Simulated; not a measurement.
# Cd2Si2Al, r2SCAN: a self-consistent calculation at fixed positions

Program: an electronic-structure code (development build), plane waves with its own PAW datasets. The cell is a known structure type with other elements put in, at an estimated volume. It was generated, and needn't be a real material.

## Input

Lengths are in Å, energies in eV and positions fractional. Keys for the starting density, mixing and convergence are left out.

```yaml
crystal:
  lattice:
    - [0.0, 0.0, 4.032168]
    - [4.240781, -2.853054, 2.016084]
    - [4.240781, 2.853054, -2.016084]
  atoms:
    - { symbol: Cd, position: [0.5, 0.71113, 0.71113] }
    - { symbol: Cd, position: [0.5, 0.28887, 0.28887] }
    - { symbol: Si, position: [0.7893, 0.7107, 0.2893] }
    - { symbol: Si, position: [0.2107, 0.2893, 0.7107] }
    - { symbol: Al, position: [0.0, 0.0, 0.0] }
kpoints:
  mp_grid: { grid: [6, 4, 4], shift: [0.0, 0.0, 0.0] }
magnetization:
  spin_polarized: false
scf:
  occupations: { method: fermi_dirac }
  lower_state_search: "off"
hamiltonian:
  pseudopotentials: { kind: paw }
  xc: r2scan
basis:
  ecutwfc: 500
```

## Result

- Free energy: -18353.0928 eV per cell, -3670.6186 eV per atom (its zero depends on the PAW datasets)
- Energy extrapolated to zero smearing: -18353.0647 eV per cell
- Valence electrons: 51
- k-points at the start of the run: 34
- Spin: not polarised

Electrons near each atom are the smooth valence density's integral over a sphere (radii in Å: Cd 1.40, Si 1.40, Al 1.40). The spheres may overlap, only waves up to 11 Å⁻¹ are summed, and the values aren't ionic charges.

| Atom | Electrons |
|---|---|
| Cd 1 | 18.71 |
| Cd 2 | 18.71 |
| Si 3 | 3.31 |
| Si 4 | 3.31 |
| Al 5 | 2.03 |

Long-wave Fourier components of the smooth valence density, as its integral over the cell times exp(-iG·r), in electrons:

| h k l | d, Å | Re | Im |
|---|---|---|---|
| 0 0 1 | 4.734 | -7.74 | 0.00 |
| 0 1 0 | 4.734 | -7.74 | 0.00 |
| 0 1 1 | 4.241 | -22.9 | 0.00 |
| 1 0 -1 | 3.642 | 4.85 | 0.00 |
| 1 1 0 | 3.642 | 4.85 | 0.00 |
| 1 0 0 | 3.293 | -27.2 | 0.00 |
| 1 1 -1 | 3.293 | -27.2 | 0.00 |
| 0 1 -1 | 2.853 | 24.7 | 0.00 |
| 1 -1 -1 | 2.601 | 21.8 | 0.00 |
| 1 0 -2 | 2.601 | 21.8 | 0.00 |
| 1 1 1 | 2.601 | 21.8 | 0.00 |
| 1 2 0 | 2.601 | 21.8 | 0.00 |
| 0 1 2 | 2.533 | 15.7 | 0.00 |
| 0 2 1 | 2.533 | 15.7 | 0.00 |

This state isn't known to be the ground state.
